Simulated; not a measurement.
# Y2Ba4Cu8O16, a composed functional: a self-consistent calculation at fixed positions

Program: an electronic-structure code (development build), plane waves with its own PAW datasets. The cell is a slab in vacuum. It was generated, and needn't be a real material.

## Input

Lengths are in Å, energies in eV and positions fractional. Keys for the starting density, mixing and convergence are left out.

```yaml
crystal:
  lattice:
    - [14.143864, 0.0, 0.0]
    - [-0.072567, 3.99206, 0.0]
    - [0.0, 0.0, 24.21916377]
  atoms:
    - { symbol: "Y", position: [0.982602, 0.505458, 0.37488307] }
    - { symbol: "Y", position: [0.971765, 0.424413, 0.53760763] }
    - { symbol: Ba, position: [0.259692, 0.462575, 0.39775384] }
    - { symbol: Ba, position: [0.221607, 0.478538, 0.55860078] }
    - { symbol: Ba, position: [0.727648, 0.4959, 0.35530016] }
    - { symbol: Ba, position: [0.684727, 0.492156, 0.52091267] }
    - { symbol: Cu, position: [0.379994, 0.965551, 0.49087435] }
    - { symbol: Cu, position: [0.361615, 0.920005, 0.64903825] }
    - { symbol: Cu, position: [0.560229, 0.969331, 0.42472159] }
    - { symbol: Cu, position: [0.530169, 0.99052, 0.57879285] }
    - { symbol: Cu, position: [0.097921, 0.992667, 0.46020459] }
    - { symbol: Cu, position: [0.058545, 0.971918, 0.61682764] }
    - { symbol: Cu, position: [0.864059, 0.992531, 0.45116004] }
    - { symbol: Cu, position: [0.816098, 0.911881, 0.60349605] }
    - { symbol: O, position: [0.256796, 0.034855, 0.47560695] }
    - { symbol: O, position: [0.23261, 0.952074, 0.64180137] }
    - { symbol: O, position: [0.69511, 0.979115, 0.42691556] }
    - { symbol: O, position: [0.639138, 0.934841, 0.59142117] }
    - { symbol: O, position: [0.079347, 0.495769, 0.45852073] }
    - { symbol: O, position: [0.042439, 0.389277, 0.62057113] }
    - { symbol: O, position: [0.887791, 0.456299, 0.44655852] }
    - { symbol: O, position: [0.831069, 0.40787, 0.61304143] }
    - { symbol: O, position: [0.092736, 0.972874, 0.39296227] }
    - { symbol: O, position: [0.055198, 0.928004, 0.54850072] }
    - { symbol: O, position: [0.892914, 0.973127, 0.36326259] }
    - { symbol: O, position: [0.851883, 0.93844, 0.52272467] }
    - { symbol: O, position: [0.434672, 0.043076, 0.40681078] }
    - { symbol: O, position: [0.381915, 0.960642, 0.57141049] }
    - { symbol: O, position: [0.533987, 0.00938, 0.50376887] }
    - { symbol: O, position: [0.577452, 0.004984, 0.35096175] }
kpoints:
  mp_grid: { grid: [2, 5, 1], shift: [0.5, 0.5, 0.0] }
magnetization:
  spin_polarized: false
scf:
  occupations: { method: fermi_dirac }
  lower_state_search: "off"
hamiltonian:
  pseudopotentials: { kind: paw }
  xc: { exchange: { b88: 0.55, pbe: 0.45 }, correlation: pbe }
efield:
  axis: 3
  dipole_correction: true
basis:
  ecutwfc: 420
```

## Result

- Free energy: -93687.9481 eV per cell, -3122.9316 eV per atom (its zero depends on the PAW datasets)
- Energy extrapolated to zero smearing: -93687.7063 eV per cell
- Valence electrons: 310
- k-points at the start of the run: 5
- Spin: not polarised

Electrons near each atom are the smooth valence density's integral over a sphere (radii in Å: Y 1.40, Ba 1.40, Cu 1.40, O 0.95). The spheres may overlap, only waves up to 11 Å⁻¹ are summed, and the values aren't ionic charges.

| Atom | Electrons |
|---|---|
| Y 1 | 8.89 |
| Y 2 | 8.87 |
| Ba 3 | 7.34 |
| Ba 4 | 7.36 |
| Ba 5 | 7.35 |
| Ba 6 | 7.39 |
| Cu 7 | 18.88 |
| Cu 8 | 18.61 |
| Cu 9 | 19.43 |
| Cu 10 | 19.82 |
| Cu 11 | 19.59 |
| Cu 12 | 19.77 |
| Cu 13 | 19.19 |
| Cu 14 | 18.42 |
| O 15 | 5.64 |
| O 16 | 5.49 |
| O 17 | 5.56 |
| O 18 | 5.73 |
| O 19 | 5.63 |
| O 20 | 5.68 |
| O 21 | 5.66 |
| O 22 | 5.49 |
| O 23 | 5.75 |
| O 24 | 5.80 |
| O 25 | 5.58 |
| O 26 | 5.67 |
| O 27 | 5.47 |
| O 28 | 5.58 |
| O 29 | 5.61 |
| O 30 | 5.48 |

Long-wave Fourier components of the smooth valence density, as its integral over the cell times exp(-iG·r), in electrons:

| h k l | d, Å | Re | Im |
|---|---|---|---|
| 0 0 1 | 24.219 | -260 | 12.3 |
| 1 0 0 | 14.142 | 18.6 | 3.21 |
| 1 0 1 | 12.212 | 1.38 | -4.35 |
| 1 0 -1 | 12.212 | -33.5 | -2.33 |
| 0 0 2 | 12.110 | 140 | -15.0 |
| 1 0 2 | 9.198 | -8.63 | 3.79 |
| 1 0 -2 | 9.198 | 26.1 | 1.05 |
| 0 0 3 | 8.073 | -15.7 | 3.72 |
| 2 0 0 | 7.071 | 30.3 | 11.6 |
| 1 0 3 | 7.011 | 0.21 | -0.17 |
| 1 0 -3 | 7.011 | 2.30 | 4.52 |
| 2 0 1 | 6.787 | -41.7 | -13.0 |
| 2 0 -1 | 6.787 | -14.4 | -3.41 |
| 2 0 2 | 6.106 | 37.0 | 7.11 |

This state isn't known to be the ground state.
